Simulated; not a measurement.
# Sb2LuCo2, PBE: a self-consistent calculation at fixed positions

Program: an electronic-structure code (development build), plane waves with its own PAW datasets. The cell is a known structure type with other elements put in, at an estimated volume. It was generated, and needn't be a real material.

## Input

Lengths are in Å, energies in eV and positions fractional. Keys for the starting density, mixing and convergence are left out.

```yaml
crystal:
  lattice:
    - [0.0, 4.337666, 0.0]
    - [4.337666, 0.0, 0.0]
    - [2.168833, 2.168833, -5.325762]
  atoms:
    - { symbol: Sb, position: [0.376, 0.376, 0.248] }
    - { symbol: Sb, position: [0.624, 0.624, 0.752] }
    - { symbol: Lu, position: [0.0, 0.0, 0.0] }
    - { symbol: Co, position: [0.75, 0.25, 0.5] }
    - { symbol: Co, position: [0.25, 0.75, 0.5] }
kpoints:
  mp_grid: { grid: [5, 5, 4], shift: [0.0, 0.0, 0.5] }
magnetization:
  spin_polarized: false
scf:
  occupations: { method: fermi_dirac }
  lower_state_search: "off"
hamiltonian:
  pseudopotentials: { kind: paw }
  xc: pbe
basis:
  ecutwfc: 420
```

## Result

- Free energy: -37954.5456 eV per cell, -7590.9091 eV per atom (its zero depends on the PAW datasets)
- Energy extrapolated to zero smearing: -37954.4487 eV per cell
- Valence electrons: 89
- k-points at the start of the run: 30
- Spin: not polarised

Electrons near each atom are the smooth valence density's integral over a sphere (radii in Å: Sb 1.40, Lu 1.40, Co 1.39). The spheres may overlap, only waves up to 11 Å⁻¹ are summed, and the values aren't ionic charges.

| Atom | Electrons |
|---|---|
| Sb 1 | 13.39 |
| Sb 2 | 13.39 |
| Lu 3 | 22.70 |
| Co 4 | 16.65 |
| Co 5 | 16.65 |

Long-wave Fourier components of the smooth valence density, as its integral over the cell times exp(-iG·r), in electrons:

| h k l | d, Å | Re | Im |
|---|---|---|---|
| 0 0 1 | 5.326 | -8.83 | 0.00 |
| 0 1 0 | 4.017 | 4.26 | 0.00 |
| 0 1 1 | 4.017 | 4.26 | 0.00 |
| 1 0 0 | 4.017 | 4.26 | 0.00 |
| 1 0 1 | 4.017 | 4.26 | 0.00 |
| 1 1 1 | 3.067 | 9.77 | 0.00 |
| 1 -1 0 | 3.067 | 9.77 | 0.00 |
| 0 1 2 | 2.748 | 27.6 | 0.00 |
| 0 1 -1 | 2.748 | 27.6 | 0.00 |
| 1 0 2 | 2.748 | 27.6 | 0.00 |
| 1 0 -1 | 2.748 | 27.6 | 0.00 |
| 0 0 2 | 2.663 | 23.4 | 0.00 |
| 1 1 0 | 2.658 | 39.6 | 0.00 |
| 1 1 2 | 2.658 | 39.6 | 0.00 |

This state isn't known to be the ground state.
